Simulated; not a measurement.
# Ga2La, PBE: a self-consistent calculation at fixed positions

Program: an electronic-structure code (development build), plane waves with its own PAW datasets. The cell is a known structure type with other elements put in, at an estimated volume. It was generated, and needn't be a real material.

## Input

Lengths are in Å, energies in eV and positions fractional. Keys for the starting density, mixing and convergence are left out.

```yaml
crystal:
  lattice:
    - [4.35594, 0.0, 0.0]
    - [-2.17797, 3.772356, 0.0]
    - [0.0, 0.0, 4.362046]
  atoms:
    - { symbol: Ga, position: [0.3333, 0.6667, 0.5] }
    - { symbol: Ga, position: [0.6666, 0.3333, 0.5] }
    - { symbol: La, position: [0.0, 0.0, 0.0] }
kpoints:
  mp_grid: { grid: [5, 5, 4], shift: [0.0, 0.0, 0.0] }
magnetization:
  spin_polarized: false
scf:
  occupations: { method: methfessel_paxton, width: 0.0905 }
  lower_state_search: "off"
hamiltonian:
  pseudopotentials: { kind: paw }
  xc: pbe
basis:
  ecutwfc: 420
```

## Result

- Free energy: -13818.2276 eV per cell, -4606.0759 eV per atom (its zero depends on the PAW datasets)
- Energy extrapolated to zero smearing: -13818.2275 eV per cell
- Valence electrons: 37
- k-points at the start of the run: 27
- Spin: not polarised

Electrons near each atom are the smooth valence density's integral over a sphere (radii in Å: Ga 1.40, La 1.40). The spheres may overlap, only waves up to 11 Å⁻¹ are summed, and the values aren't ionic charges.

| Atom | Electrons |
|---|---|
| Ga 1 | 12.17 |
| Ga 2 | 12.17 |
| La 3 | 8.13 |

Long-wave Fourier components of the smooth valence density, as its integral over the cell times exp(-iG·r), in electrons:

| h k l | d, Å | Re | Im |
|---|---|---|---|
| 0 0 1 | 4.362 | -15.0 | 0.00 |
| 0 1 0 | 3.772 | -4.68 | 0.00 |
| 1 0 0 | 3.772 | -4.69 | 0.00 |
| 1 -1 0 | 3.772 | -4.69 | 0.00 |
| 0 1 1 | 2.853 | 12.4 | 0.00 |
| 0 1 -1 | 2.853 | 12.4 | 0.00 |
| 1 0 1 | 2.853 | 12.4 | 0.00 |
| 1 0 -1 | 2.853 | 12.4 | 0.00 |
| 1 -1 1 | 2.853 | 12.4 | 0.00 |
| 1 -1 -1 | 2.853 | 12.4 | 0.00 |
| 0 0 2 | 2.181 | 16.6 | 0.00 |
| 1 1 0 | 2.178 | 16.6 | 0.00 |
| 1 -2 0 | 2.178 | 16.6 | 0.00 |
| 2 -1 0 | 2.178 | 16.6 | 0.01 |

This state isn't known to be the ground state.
